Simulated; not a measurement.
# Te4CdAl2, a composed functional: a self-consistent calculation at fixed positions

Program: an electronic-structure code (development build), plane waves with its own PAW datasets. The cell is strained, with displaced atoms. It was generated, and needn't be a real material.

## Input

Lengths are in Å, energies in eV and positions fractional. Keys for the starting density, mixing and convergence are left out.

```yaml
crystal:
  lattice:
    - [-0.058137, 5.910598, 0.158824]
    - [5.9371, -0.058137, -0.053649]
    - [2.993969, 2.764923, -6.105522]
  atoms:
    - { symbol: Te, position: [0.377597, 0.372495, 0.750616] }
    - { symbol: Te, position: [0.623127, 0.123452, 0.256289] }
    - { symbol: Te, position: [0.879767, 0.877925, 0.74585] }
    - { symbol: Te, position: [0.125505, 0.62388, 0.249252] }
    - { symbol: Cd, position: [0.004516, 0.001127, 0.000965] }
    - { symbol: Al, position: [0.745313, 0.242398, 0.50912] }
    - { symbol: Al, position: [0.494581, 0.507444, 0.003043] }
kpoints:
  mp_grid: { grid: [4, 4, 3], shift: [0.0, 0.5, 0.0] }
magnetization:
  spin_polarized: false
scf:
  occupations: { method: fermi_dirac, width: 0.1285 }
  lower_state_search: "off"
hamiltonian:
  pseudopotentials: { kind: paw }
  xc: { exchange: { rpbe: 0.58, b88: 0.42 }, correlation: lyp }
basis:
  ecutwfc: 420
```

## Result

- Free energy: -37308.0941 eV per cell, -5329.7277 eV per atom (its zero depends on the PAW datasets)
- Energy extrapolated to zero smearing: -37308.0940 eV per cell
- Valence electrons: 90
- k-points at the start of the run: 24
- Spin: not polarised

Electrons near each atom are the smooth valence density's integral over a sphere (radii in Å: Te 1.40, Cd 1.40, Al 1.40). The spheres may overlap, only waves up to 11 Å⁻¹ are summed, and the values aren't ionic charges.

| Atom | Electrons |
|---|---|
| Te 1 | 14.31 |
| Te 2 | 14.30 |
| Te 3 | 14.34 |
| Te 4 | 14.32 |
| Cd 5 | 19.07 |
| Al 6 | 2.20 |
| Al 7 | 2.13 |

Long-wave Fourier components of the smooth valence density, as the integral over the cell of the density times exp(-iG·r), in electrons:

| h k l | d, Å | Re | Im |
|---|---|---|---|
| 0 0 1 | 6.151 | 17.1 | -0.04 |
| 1 0 0 | 5.436 | 15.6 | 0.84 |
| 0 1 1 | 5.382 | 15.3 | 1.95 |
| 0 1 0 | 5.310 | 16.0 | -1.98 |
| 1 0 1 | 5.216 | 15.6 | -2.63 |
| 1 -1 0 | 4.226 | 15.9 | -0.63 |
| 1 1 1 | 4.147 | 15.8 | -0.52 |
| 1 -1 -1 | 3.567 | 16.2 | -43.5 |
| 1 1 0 | 3.479 | 16.6 | 42.1 |
| 1 0 -1 | 3.454 | 14.1 | -1.76 |
| 1 -1 1 | 3.405 | 16.7 | 41.4 |
| 0 1 2 | 3.401 | 14.6 | -0.39 |
| 1 1 2 | 3.399 | 15.5 | -42.5 |
| 0 1 -1 | 3.347 | 12.8 | 0.44 |

This state isn't known to be the ground state.
